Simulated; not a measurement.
# Ge2Tm2S2, PBE +U: a self-consistent calculation at fixed positions

Program: an electronic-structure code (development build), plane waves with its own PAW datasets. The cell is a known structure type with other elements put in, then strained and with its atoms displaced. It was generated, and needn't be a real material.

## Input

Lengths are in Å, energies in eV and positions fractional. Keys for the starting density, mixing and convergence are left out.

```yaml
crystal:
  lattice:
    - [3.791373, -0.057079, -0.007646]
    - [-0.057079, 3.80993, -0.102945]
    - [-0.016816, -0.226422, 8.013828]
  atoms:
    - { symbol: Ge, position: [0.925087, 0.005718, 0.986691] }
    - { symbol: Ge, position: [0.457897, 0.475995, 0.989232] }
    - { symbol: Tm, position: [0.99732, 0.484866, 0.280356], spin: 2.0 }
    - { symbol: Tm, position: [0.517833, 0.006317, 0.734972], spin: 2.0 }
    - { symbol: S, position: [0.007884, 0.558081, 0.655081] }
    - { symbol: S, position: [0.567941, 0.045803, 0.373201] }
kpoints:
  mp_grid: { grid: [5, 5, 3], shift: [0.5, 0.0, 0.0] }
magnetization:
  spin_polarized: true
scf:
  occupations: { method: methfessel_paxton, width: 0.0805 }
hamiltonian:
  pseudopotentials: { kind: paw }
  xc: pbe
  hubbard:
    sites: [{ species: Tm, l: f, u_eff: 4.45 }]
    projectors: all-electron-ortho-atomic
basis:
  ecutwfc: 420
```

## Result

- Free energy: -36220.8085 eV per cell, -6036.8014 eV per atom (its zero depends on the PAW datasets)
- Energy extrapolated to zero smearing: -36220.8092 eV per cell
- Valence electrons: 86
- k-points at the start of the run: 38
- Spin: collinear
- Total spin moment of the cell: about 3.4 μB

Electrons near each atom are the smooth valence density's integral over a sphere (radii in Å: Ge 1.40, Tm 1.40, S 1.32). The spheres may overlap, only waves up to 11 Å⁻¹ are summed, and the values aren't ionic charges. The spin moments are the program's own, from other spheres that don't overlap.

| Atom | Electrons | Spin moment, μB |
|---|---|---|
| Ge 1 | 13.14 | -0.01 |
| Ge 2 | 13.12 | -0.01 |
| Tm 3 | 20.89 | 1.67 |
| Tm 4 | 21.07 | 1.70 |
| S 5 | 5.41 | -0.01 |
| S 6 | 5.42 | 0.00 |

Long-wave Fourier components of the smooth valence density, as its integral over the cell times exp(-iG·r), in electrons:

| h k l | d, Å | Re | Im |
|---|---|---|---|
| 0 0 1 | 8.005 | 13.3 | 2.89 |
| 0 0 2 | 4.002 | -14.1 | 6.97 |
| 0 1 0 | 3.804 | 0.33 | -4.20 |
| 1 0 0 | 3.790 | -0.44 | 5.76 |
| 0 1 -1 | 3.512 | 3.70 | -30.5 |
| 1 0 -1 | 3.433 | -1.46 | 29.2 |
| 1 0 1 | 3.418 | -2.90 | -27.4 |
| 0 1 1 | 3.365 | -1.17 | 26.8 |
| 0 1 -2 | 2.837 | -2.28 | 3.55 |
| 1 0 -2 | 2.759 | 0.53 | -4.36 |
| 1 0 2 | 2.745 | -2.10 | 4.09 |
| 1 -1 0 | 2.727 | -16.7 | 7.33 |
| 0 1 2 | 2.684 | 1.97 | -3.93 |
| 0 0 3 | 2.668 | 32.9 | 1.34 |

This state isn't known to be the ground state. An open f shell has many self-consistent states, and a run often ends in a higher one.
